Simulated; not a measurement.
# Te10Hf2, PBE: a self-consistent calculation at fixed positions

Program: an electronic-structure code (development build), plane waves with its own PAW datasets. The cell is a slab in vacuum. It was generated, and needn't be a real material.

## Input

Lengths are in Å, energies in eV and positions fractional. Keys for the starting density, mixing and convergence are left out.

```yaml
crystal:
  lattice:
    - [14.1466, 0.0, 0.0]
    - [0.044392, 3.912338, 0.0]
    - [0.0, 0.0, 23.55421895]
  atoms:
    - { symbol: Te, position: [0.759831, 0.750698, 0.4007465] }
    - { symbol: Te, position: [0.269559, 0.841192, 0.59909204] }
    - { symbol: Te, position: [0.557903, 0.256395, 0.36086953] }
    - { symbol: Te, position: [0.085537, 0.317445, 0.63913047] }
    - { symbol: Te, position: [0.463956, 0.291141, 0.63720607] }
    - { symbol: Te, position: [0.939173, 0.24472, 0.36874602] }
    - { symbol: Hf, position: [0.770735, 0.787524, 0.6173105] }
    - { symbol: Hf, position: [0.252659, 0.723034, 0.37130242] }
    - { symbol: Te, position: [0.867789, 0.281377, 0.54095953] }
    - { symbol: Te, position: [0.356072, 0.282487, 0.45218291] }
    - { symbol: Te, position: [0.155622, 0.28034, 0.44869923] }
    - { symbol: Te, position: [0.66178, 0.295925, 0.54768545] }
kpoints:
  mp_grid: { grid: [2, 5, 1], shift: [0.5, 0.0, 0.0] }
magnetization:
  spin_polarized: false
scf:
  occupations: { method: fermi_dirac }
  lower_state_search: "off"
hamiltonian:
  pseudopotentials: { kind: paw }
  xc: pbe
efield:
  axis: 3
  dipole_correction: true
basis:
  ecutwfc: 420
```

## Result

- Free energy: -101234.9727 eV per cell, -8436.2477 eV per atom (its zero depends on the PAW datasets)
- Energy extrapolated to zero smearing: -101234.7279 eV per cell
- Valence electrons: 212
- k-points at the start of the run: 5
- Spin: not polarised

Electrons near each atom are the smooth valence density's integral over a sphere (radii in Å: Te 1.40, Hf 1.40). The spheres may overlap, only waves up to 11 Å⁻¹ are summed, and the values aren't ionic charges.

| Atom | Electrons |
|---|---|
| Te 1 | 13.79 |
| Te 2 | 13.78 |
| Te 3 | 13.83 |
| Te 4 | 13.84 |
| Te 5 | 13.83 |
| Te 6 | 13.85 |
| Hf 7 | 23.70 |
| Hf 8 | 23.66 |
| Te 9 | 14.01 |
| Te 10 | 14.00 |
| Te 11 | 14.04 |
| Te 12 | 14.01 |

Long-wave Fourier components of the smooth valence density, as its integral over the cell times exp(-iG·r), in electrons:

| h k l | d, Å | Re | Im |
|---|---|---|---|
| 0 0 1 | 23.554 | -164 | -1.94 |
| 1 0 0 | 14.146 | 1.37 | -0.66 |
| 1 0 1 | 12.127 | -16.0 | -0.61 |
| 1 0 -1 | 12.127 | 12.2 | -1.58 |
| 0 0 2 | 11.777 | 53.0 | 1.93 |
| 1 0 2 | 9.051 | 28.2 | 4.59 |
| 1 0 -2 | 9.051 | -22.7 | 4.36 |
| 0 0 3 | 7.851 | 53.3 | 0.33 |
| 2 0 0 | 7.073 | -50.0 | 8.22 |
| 1 0 3 | 6.865 | -34.0 | -7.03 |
| 1 0 -3 | 6.865 | 29.3 | -4.29 |
| 2 0 1 | 6.774 | 45.0 | -6.46 |
| 2 0 -1 | 6.774 | 44.2 | -9.71 |
| 2 0 2 | 6.063 | -28.3 | 6.17 |

This state isn't known to be the ground state.
